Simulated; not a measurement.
# PbI2, r2SCAN: a self-consistent calculation at fixed positions

Program: an electronic-structure code (development build), plane waves with its own PAW datasets. The cell matches entry 9009114 of the Crystallography Open Database, at 0.987 times its volume per atom.

## Input

Lengths are in Å, energies in eV and positions fractional. Keys for the starting density, mixing and convergence are left out.

```yaml
crystal:
  lattice:
    - [4.53471242, 0.0, 0.0]
    - [-2.26735621, 3.92718042, 0.0]
    - [0.0, 0.0, 6.94592504]
  atoms:
    - { symbol: Pb, position: [0.0, 0.0, 0.0] }
    - { symbol: I, position: [0.33333, 0.66667, 0.265] }
    - { symbol: I, position: [0.66667, 0.33333, 0.735] }
kpoints:
  mp_grid: { grid: [5, 5, 3], shift: [0.0, 0.0, 0.5] }
magnetization:
  spin_polarized: false
scf:
  occupations: { method: cold, width: 0.2873 }
  lower_state_search: "off"
hamiltonian:
  pseudopotentials: { kind: paw }
  xc: r2scan
basis:
  ecutwfc: 500
```

## Result

- Free energy: -26979.1575 eV per cell, -8993.0525 eV per atom (its zero depends on the PAW datasets)
- Energy extrapolated to zero smearing: -26979.1575 eV per cell
- Valence electrons: 48
- k-points at the start of the run: 12
- Spin: not polarised

Electrons near each atom are the smooth valence density's integral over a sphere (radii in Å: Pb 1.40, I 1.40). The spheres may overlap, only waves up to 11 Å⁻¹ are summed, and the values aren't ionic charges.

| Atom | Electrons |
|---|---|
| Pb 1 | 11.84 |
| I 2 | 15.10 |
| I 3 | 15.10 |

Long-wave Fourier components of the smooth valence density, as its integral over the cell times exp(-iG·r), in electrons:

| h k l | d, Å | Re | Im |
|---|---|---|---|
| 0 0 1 | 6.946 | 9.16 | 0.00 |
| 0 1 0 | 3.927 | -3.00 | 0.00 |
| 1 0 0 | 3.927 | -3.00 | 0.00 |
| 1 -1 0 | 3.927 | -3.00 | 0.00 |
| 0 0 2 | 3.473 | -13.8 | 0.00 |
| 0 1 1 | 3.419 | 28.8 | 0.00 |
| 0 1 -1 | 3.419 | -9.93 | 0.00 |
| 1 0 1 | 3.419 | -9.93 | 0.00 |
| 1 0 -1 | 3.419 | 28.8 | 0.00 |
| 1 -1 1 | 3.419 | 28.8 | 0.00 |
| 1 -1 -1 | 3.419 | -9.93 | 0.00 |
| 0 1 2 | 2.602 | 12.3 | 0.00 |
| 0 1 -2 | 2.602 | 17.8 | 0.00 |
| 1 0 2 | 2.602 | 17.8 | 0.00 |

This state isn't known to be the ground state.
